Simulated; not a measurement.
# In3Tb, PBE: a self-consistent calculation at fixed positions

Program: an electronic-structure code (development build), plane waves with its own PAW datasets. The cell is a known structure type with other elements put in, then strained and with its atoms displaced. It was generated, and needn't be a real material.

## Input

Lengths are in Å, energies in eV and positions fractional. Keys for the starting density, mixing and convergence are left out.

```yaml
crystal:
  lattice:
    - [4.630605, 0.00854, 0.002183]
    - [0.00854, 4.622671, 0.00059]
    - [0.002183, 0.00059, 4.641843]
  atoms:
    - { symbol: In, position: [0.966123, 0.535822, 0.4725] }
    - { symbol: In, position: [0.508696, 0.994649, 0.503518] }
    - { symbol: In, position: [0.51331, 0.531234, 0.072877] }
    - { symbol: Tb, position: [0.038588, 0.960124, 0.003526] }
kpoints:
  mp_grid: { grid: [4, 4, 4], shift: [0.0, 0.0, 0.5] }
magnetization:
  spin_polarized: false
scf:
  occupations: { method: fermi_dirac, width: 0.0104 }
  lower_state_search: "off"
hamiltonian:
  pseudopotentials: { kind: paw }
  xc: pbe
basis:
  ecutwfc: 420
```

## Result

- Free energy: -26732.8023 eV per cell, -6683.2006 eV per atom (its zero depends on the PAW datasets)
- Energy extrapolated to zero smearing: -26732.7970 eV per cell
- Valence electrons: 58
- k-points at the start of the run: 32
- Spin: not polarised

Electrons near each atom are the smooth valence density's integral over a sphere (radii in Å: In 1.40, Tb 1.40). The spheres may overlap, only waves up to 11 Å⁻¹ are summed, and the values aren't ionic charges.

| Atom | Electrons |
|---|---|
| In 1 | 11.55 |
| In 2 | 11.51 |
| In 3 | 11.56 |
| Tb 4 | 16.93 |

Long-wave Fourier components of the smooth valence density, as its integral over the cell times exp(-iG·r), in electrons:

| h k l | d, Å | Re | Im |
|---|---|---|---|
| 0 0 1 | 4.642 | 4.06 | -6.29 |
| 1 0 0 | 4.631 | 4.32 | -0.11 |
| 0 1 0 | 4.623 | 4.89 | 8.29 |
| 1 0 1 | 3.280 | 5.51 | -2.75 |
| 1 1 0 | 3.278 | 3.91 | -1.84 |
| 1 0 -1 | 3.277 | 4.48 | -6.25 |
| 0 1 1 | 3.276 | 5.56 | 7.26 |
| 0 1 -1 | 3.275 | 3.37 | -2.32 |
| 1 -1 0 | 3.265 | 3.46 | -7.69 |
| 1 1 1 | 2.679 | 29.0 | -3.90 |
| 1 1 -1 | 2.676 | 30.6 | 0.29 |
| 1 -1 1 | 2.671 | 27.7 | -4.33 |
| 1 -1 -1 | 2.670 | 28.3 | 0.19 |
| 0 0 2 | 2.321 | 23.9 | -3.33 |

This state isn't known to be the ground state.
